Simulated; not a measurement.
# Ag5Eu, a composed functional: a self-consistent calculation at fixed positions

Program: an electronic-structure code (development build), plane waves with its own PAW datasets. The cell is strained, with displaced atoms. It was generated, and needn't be a real material.

## Input

Lengths are in Å, energies in eV and positions fractional. Keys for the starting density, mixing and convergence are left out.

```yaml
crystal:
  lattice:
    - [5.269616, -0.000431, -0.011538]
    - [-2.635181, 4.750693, -0.084202]
    - [-0.009534, -0.085844, 4.611032]
  atoms:
    - { symbol: Ag, position: [0.324144, 0.68783, 0.978283] }
    - { symbol: Ag, position: [0.671717, 0.332211, 0.002446] }
    - { symbol: Ag, position: [0.506174, 0.008686, 0.50718] }
    - { symbol: Ag, position: [0.497385, 0.520063, 0.498361] }
    - { symbol: Ag, position: [0.998298, 0.487848, 0.511142] }
    - { symbol: Eu, position: [0.997456, 0.003032, 0.00196], spin: 7.0 }
kpoints:
  mp_grid: { grid: [2, 2, 2], shift: [0, 0, 0] }
magnetization:
  spin_polarized: true
scf:
  occupations: { method: cold, width: 0.0262 }
hamiltonian:
  pseudopotentials: { kind: paw }
  xc: { preset: r2scan0, exx: 0.313 }
basis:
  ecutwfc: 500
```

## Result

The hybrid ran on the mesh above. Its free energy and density were then corrected to a 4×4×4 mesh, by adding the change that an r2SCAN run showed between the two meshes.

- Free energy: -46793.8215 eV per cell, -7798.9702 eV per atom (its zero depends on the PAW datasets)
- Valence electrons: 112
- k-points at the start of the run: 8
- Spin: collinear
- Total spin moment of the cell: about 7.4 μB

Electrons near each atom are the smooth valence density's integral over a sphere (radii in Å: Ag 1.40, Eu 1.40). The spheres may overlap, only waves up to 11 Å⁻¹ are summed, and the values aren't ionic charges. The spin moments are the program's own, from other spheres that don't overlap.

| Atom | Electrons | Spin moment, μB |
|---|---|---|
| Ag 1 | 18.30 | 0.00 |
| Ag 2 | 18.27 | 0.01 |
| Ag 3 | 18.30 | 0.04 |
| Ag 4 | 18.30 | 0.02 |
| Ag 5 | 18.35 | 0.02 |
| Eu 6 | 14.86 | 6.99 |

Long-wave Fourier components of the smooth valence density, as its integral over the cell times exp(-iG·r), in electrons:

| h k l | d, Å | Re | Im |
|---|---|---|---|
| 0 1 0 | 4.748 | -16.8 | 0.55 |
| 0 0 1 | 4.609 | -2.98 | 3.41 |
| 1 -1 0 | 4.608 | -21.9 | 2.06 |
| 1 0 0 | 4.607 | -17.5 | 0.55 |
| 0 1 -1 | 3.371 | 14.2 | 1.43 |
| 1 0 -1 | 3.295 | 9.88 | 0.05 |
| 1 -1 1 | 3.283 | 6.51 | -6.44 |
| 0 1 1 | 3.247 | 10.3 | -0.42 |
| 1 -1 -1 | 3.235 | 9.63 | -0.62 |
| 1 0 1 | 3.223 | 13.3 | -0.70 |
| 1 -2 0 | 2.714 | 20.3 | -1.91 |
| 1 1 0 | 2.713 | 20.6 | -2.40 |
| 2 -1 0 | 2.635 | 19.9 | 1.00 |
| 0 2 0 | 2.374 | 25.5 | -0.82 |

This state isn't known to be the ground state.
